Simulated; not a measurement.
# TbS2Rb, r2SCAN +U: a self-consistent calculation at fixed positions

Program: an electronic-structure code (development build), plane waves with its own PAW datasets. The cell is strained, with displaced atoms. It was generated, and needn't be a real material.

## Input

Lengths are in Å, energies in eV and positions fractional. Keys for the starting density, mixing and convergence are left out.

```yaml
crystal:
  lattice:
    - [2.108102, 3.631056, -0.001077]
    - [-1.976796, 3.555247, 0.043242]
    - [-2.103389, 1.205303, 7.564302]
  atoms:
    - { symbol: Tb, position: [0.576472, 0.900822, 0.506313] }
    - { symbol: S, position: [0.201482, 0.581786, 0.67594] }
    - { symbol: S, position: [0.713328, 0.528081, 0.307082] }
    - { symbol: Rb, position: [0.085046, 0.001684, 0.991264] }
kpoints:
  mp_grid: { grid: [5, 5, 3], shift: [0.5, 0.5, 0.5] }
magnetization:
  spin_polarized: true
scf:
  occupations: { method: methfessel_paxton, width: 0.2738 }
hamiltonian:
  pseudopotentials: { kind: paw }
  xc: r2scan
  hubbard:
    projectors: all-electron-ortho-atomic
    sites: [{ species: Tb, l: f, u_eff: 6.12 }]
basis:
  ecutwfc: 500
```

## Result

- Free energy: -15053.7402 eV per cell, -3763.4350 eV per atom (its zero depends on the PAW datasets)
- Energy extrapolated to zero smearing: -15053.7402 eV per cell
- Valence electrons: 40
- k-points at the start of the run: 38
- Spin: collinear
- Total spin moment of the cell: about 6.0 μB

Electrons near each atom are the smooth valence density's integral over a sphere (radii in Å: Tb 1.40, S 1.32, Rb 1.40). The spheres may overlap, only waves up to 11 Å⁻¹ are summed, and the values aren't ionic charges. The spin moments are the program's own, from other spheres that don't overlap.

| Atom | Electrons | Spin moment, μB |
|---|---|---|
| Tb 1 | 16.87 | 5.95 |
| S 2 | 5.52 | -0.03 |
| S 3 | 5.50 | -0.03 |
| Rb 4 | 7.49 | 0.00 |

Eigenvalues of the Hubbard occupation matrices (spin up; spin down):

- Tb 1 4f: 1.00 1.00 1.00 1.00 1.00 1.00 1.00; 0.00 0.00 0.01 0.01 0.01 0.01 1.00

Long-wave Fourier components of the smooth valence density, as its integral over the cell times exp(-iG·r), in electrons:

| h k l | d, Å | Re | Im |
|---|---|---|---|
| 0 0 1 | 7.533 | -13.8 | 0.84 |
| 0 0 2 | 3.767 | 13.5 | -1.02 |
| 1 0 0 | 3.554 | -6.78 | 3.45 |
| 1 1 0 | 3.540 | -7.51 | -4.50 |
| 0 1 1 | 3.466 | -4.03 | -7.28 |
| 1 0 -1 | 3.449 | 9.40 | -9.51 |
| 1 1 1 | 3.435 | 10.4 | -0.83 |
| 0 1 0 | 3.314 | 8.85 | 9.35 |
| 1 0 1 | 3.022 | 18.5 | -6.09 |
| 1 1 -1 | 3.014 | 19.5 | -0.90 |
| 0 1 2 | 3.005 | 18.2 | 5.29 |
| 1 0 -2 | 2.838 | -3.63 | 2.58 |
| 1 1 2 | 2.829 | -4.31 | -2.25 |
| 0 1 -1 | 2.731 | -2.52 | -7.87 |

This state isn't known to be the ground state. An open f shell has many self-consistent states, and a run often ends in a higher one.
